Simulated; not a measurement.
# MnO3Y, PBE: a self-consistent calculation at fixed positions

Program: an electronic-structure code (development build), plane waves with its own PAW datasets. The cell is a known structure type with other elements put in, at an estimated volume. It was generated, and needn't be a real material.

## Input

Lengths are in Å, energies in eV and positions fractional. Keys for the starting density, mixing and convergence are left out.

```yaml
crystal:
  lattice:
    - [3.96551989, 0.0, 0.0]
    - [0.0, 3.96551989, 0.0]
    - [0.0, 0.0, 3.96551989]
  atoms:
    - { symbol: Mn, position: [0.0, 0.0, 0.0], spin: -0.26 }
    - { symbol: O, position: [0.5, 0.0, 0.0] }
    - { symbol: O, position: [0.0, 0.5, 0.0] }
    - { symbol: O, position: [0.0, 0.0, 0.5] }
    - { symbol: "Y", position: [0.5, 0.5, 0.5] }
kpoints:
  mp_grid: { grid: [5, 5, 5], shift: [0.5, 0.5, 0.5] }
magnetization:
  spin_polarized: true
scf:
  occupations: { method: fermi_dirac }
hamiltonian:
  pseudopotentials: { kind: paw }
  xc: pbe
basis:
  ecutwfc: 420
```

## Result

- Free energy: -9454.0239 eV per cell, -1890.8048 eV per atom (its zero depends on the PAW datasets)
- Valence electrons: 44
- Spin: collinear
- Total spin moment of the cell: about -3.9 μB

Electrons near each atom are the smooth valence density's integral over a sphere (radii in Å: Mn 1.40, O 0.95, Y 1.40). The spheres may overlap, only waves up to 11 Å⁻¹ are summed, and the values aren't ionic charges. The spin moments are the program's own, from other spheres that don't overlap.

| Atom | Electrons | Spin moment, μB |
|---|---|---|
| Mn 1 | 15.18 | -3.22 |
| O 2 | 5.65 | -0.05 |
| O 3 | 5.65 | -0.05 |
| O 4 | 5.65 | -0.05 |
| Y 5 | 8.50 | -0.02 |

Long-wave Fourier components of the smooth valence density, as the integral over the cell of the density times exp(-iG·r), in electrons:

| h k l | d, Å | Re | Im |
|---|---|---|---|
| 0 0 1 | 3.966 | 10.3 | 0.00 |
| 0 1 0 | 3.966 | 10.3 | 0.00 |
| 1 0 0 | 3.966 | 10.3 | 0.00 |
| 0 1 1 | 2.804 | 10.3 | 0.00 |
| 0 1 -1 | 2.804 | 10.3 | 0.00 |
| 1 0 1 | 2.804 | 10.3 | 0.00 |
| 1 0 -1 | 2.804 | 10.3 | 0.00 |
| 1 1 0 | 2.804 | 10.3 | 0.00 |
| 1 -1 0 | 2.804 | 10.3 | 0.00 |
| 1 1 1 | 2.289 | -5.83 | 0.00 |
| 1 1 -1 | 2.289 | -5.83 | 0.00 |
| 1 -1 1 | 2.289 | -5.83 | 0.00 |
| 1 -1 -1 | 2.289 | -5.83 | 0.00 |
| 0 0 2 | 1.983 | 19.1 | 0.00 |

This state isn't known to be the ground state.
